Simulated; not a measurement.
# Ho2, PBE: a self-consistent calculation at fixed positions

Program: an electronic-structure code (development build), plane waves with its own PAW datasets. The cell matches entry 9010994 of the Crystallography Open Database, at 0.987 times its volume per atom.

## Input

Lengths are in Å, energies in eV and positions fractional. Keys for the starting density, mixing and convergence are left out.

```yaml
crystal:
  lattice:
    - [1.780609, 3.084102, 0.0]
    - [-1.780609, 3.084102, 0.0]
    - [0.0, 0.0, 5.590553]
  atoms:
    - { symbol: Ho, position: [0.33333, 0.33334, 0.25] }
    - { symbol: Ho, position: [0.66666, 0.66667, 0.75] }
kpoints:
  mp_grid: { grid: [6, 6, 3], shift: [0.0, 0.0, 0.0] }
magnetization:
  spin_polarized: false
scf:
  occupations: { method: fermi_dirac }
  lower_state_search: "off"
hamiltonian:
  pseudopotentials: { kind: paw }
  xc: pbe
basis:
  ecutwfc: 420
```

## Result

- Free energy: -22634.0886 eV per cell, -11317.0443 eV per atom (its zero depends on the PAW datasets)
- Energy extrapolated to zero smearing: -22633.4296 eV per cell
- Valence electrons: 42
- k-points at the start of the run: 14
- Spin: not polarised

Electrons near each atom are the smooth valence density's integral over a sphere (radii in Å: Ho 1.40). The spheres may overlap, only waves up to 11 Å⁻¹ are summed, and the values aren't ionic charges.

| Atom | Electrons |
|---|---|
| Ho 1 | 18.99 |
| Ho 2 | 18.99 |

Long-wave Fourier components of the smooth valence density, as its integral over the cell times exp(-iG·r), in electrons:

| h k l | d, Å | Re | Im |
|---|---|---|---|
| 1 0 0 | 3.084 | -13.8 | 0.00 |
| 0 1 0 | 3.084 | -13.8 | 0.00 |
| 1 1 0 | 3.084 | -13.8 | 0.00 |
| 0 0 2 | 2.795 | -25.8 | 0.00 |
| 1 0 1 | 2.700 | -21.8 | 0.00 |
| 1 0 -1 | 2.700 | 21.8 | 0.00 |
| 0 1 1 | 2.700 | -21.8 | 0.00 |
| 0 1 -1 | 2.700 | 21.8 | 0.00 |
| 1 1 1 | 2.700 | 21.8 | 0.00 |
| 1 1 -1 | 2.700 | -21.8 | 0.00 |
| 1 0 2 | 2.071 | 9.90 | 0.00 |
| 1 0 -2 | 2.071 | 9.90 | 0.00 |
| 0 1 2 | 2.071 | 9.90 | 0.00 |
| 0 1 -2 | 2.071 | 9.90 | 0.00 |

This state isn't known to be the ground state.
